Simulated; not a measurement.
# V4Si4, PBE: a self-consistent calculation at fixed positions

Program: an electronic-structure code (development build), plane waves with its own PAW datasets. The cell is a known structure type with other elements put in, at an estimated volume. It was generated, and needn't be a real material.

## Input

Lengths are in Å, energies in eV and positions fractional. Keys for the starting density, mixing and convergence are left out.

```yaml
crystal:
  lattice:
    - [4.55473765, 0.0, 0.0]
    - [0.0, 4.55473765, 0.0]
    - [0.0, 0.0, 4.55473765]
  atoms:
    - { symbol: V, position: [0.13683, 0.13683, 0.13683], spin: 2, spin_axis: [-0.74967, -0.65159, -0.11587] }
    - { symbol: V, position: [0.36317, 0.86317, 0.63683], spin: 2, spin_axis: [-0.98134, -0.12256, 0.14813] }
    - { symbol: V, position: [0.63683, 0.36317, 0.86317], spin: 2, spin_axis: [0.99727, -0.06562, -0.03389] }
    - { symbol: V, position: [0.86317, 0.63683, 0.36317], spin: 2, spin_axis: [-0.5287, 0.82948, 0.18011] }
    - { symbol: Si, position: [0.8453, 0.8453, 0.8453] }
    - { symbol: Si, position: [0.6547, 0.1547, 0.3453] }
    - { symbol: Si, position: [0.3453, 0.6547, 0.1547] }
    - { symbol: Si, position: [0.1547, 0.3453, 0.6547] }
kpoints:
  mp_grid: { grid: [4, 4, 4], shift: [0.0, 0.0, 0.0] }
magnetization:
  noncollinear: true
  spin_orbit: false
scf:
  occupations: { method: methfessel_paxton, width: 0.2807 }
hamiltonian:
  pseudopotentials: { kind: paw }
  xc: pbe
basis:
  ecutwfc: 420
```

## Result

- Free energy: -14195.5752 eV per cell, -1774.4469 eV per atom (its zero depends on the PAW datasets)
- Energy extrapolated to zero smearing: -14195.5835 eV per cell
- Valence electrons: 68
- k-points at the start of the run: 64
- Spin: spinor wavefunctions, with every site's spin moment under 0.01 μB

Electrons near each atom are the smooth valence density's integral over a sphere (radii in Å: V 1.40, Si 1.40). The spheres may overlap, only waves up to 11 Å⁻¹ are summed, and the values aren't ionic charges.

| Atom | Electrons |
|---|---|
| V 1 | 12.94 |
| V 2 | 12.94 |
| V 3 | 12.94 |
| V 4 | 12.94 |
| Si 5 | 4.09 |
| Si 6 | 4.09 |
| Si 7 | 4.09 |
| Si 8 | 4.09 |

Long-wave Fourier components of the smooth valence density, as its integral over the cell times exp(-iG·r), in electrons:

| h k l | d, Å | Re | Im |
|---|---|---|---|
| 0 1 1 | 3.221 | 0.00 | -15.0 |
| 0 1 -1 | 3.221 | 0.00 | -15.0 |
| 1 0 1 | 3.221 | 0.00 | -15.0 |
| 1 0 -1 | 3.221 | 0.00 | 15.0 |
| 1 1 0 | 3.221 | 0.00 | -15.0 |
| 1 -1 0 | 3.221 | 0.00 | -15.0 |
| 1 1 1 | 2.630 | 8.95 | 11.5 |
| 1 1 -1 | 2.630 | 8.95 | -11.5 |
| 1 -1 1 | 2.630 | 8.95 | -11.5 |
| 1 -1 -1 | 2.630 | 8.95 | 11.5 |
| 0 0 2 | 2.277 | -4.26 | 0.00 |
| 0 2 0 | 2.277 | -4.26 | 0.00 |
| 2 0 0 | 2.277 | -4.26 | 0.00 |
| 0 1 2 | 2.037 | 0.00 | -14.7 |

This state isn't known to be the ground state.
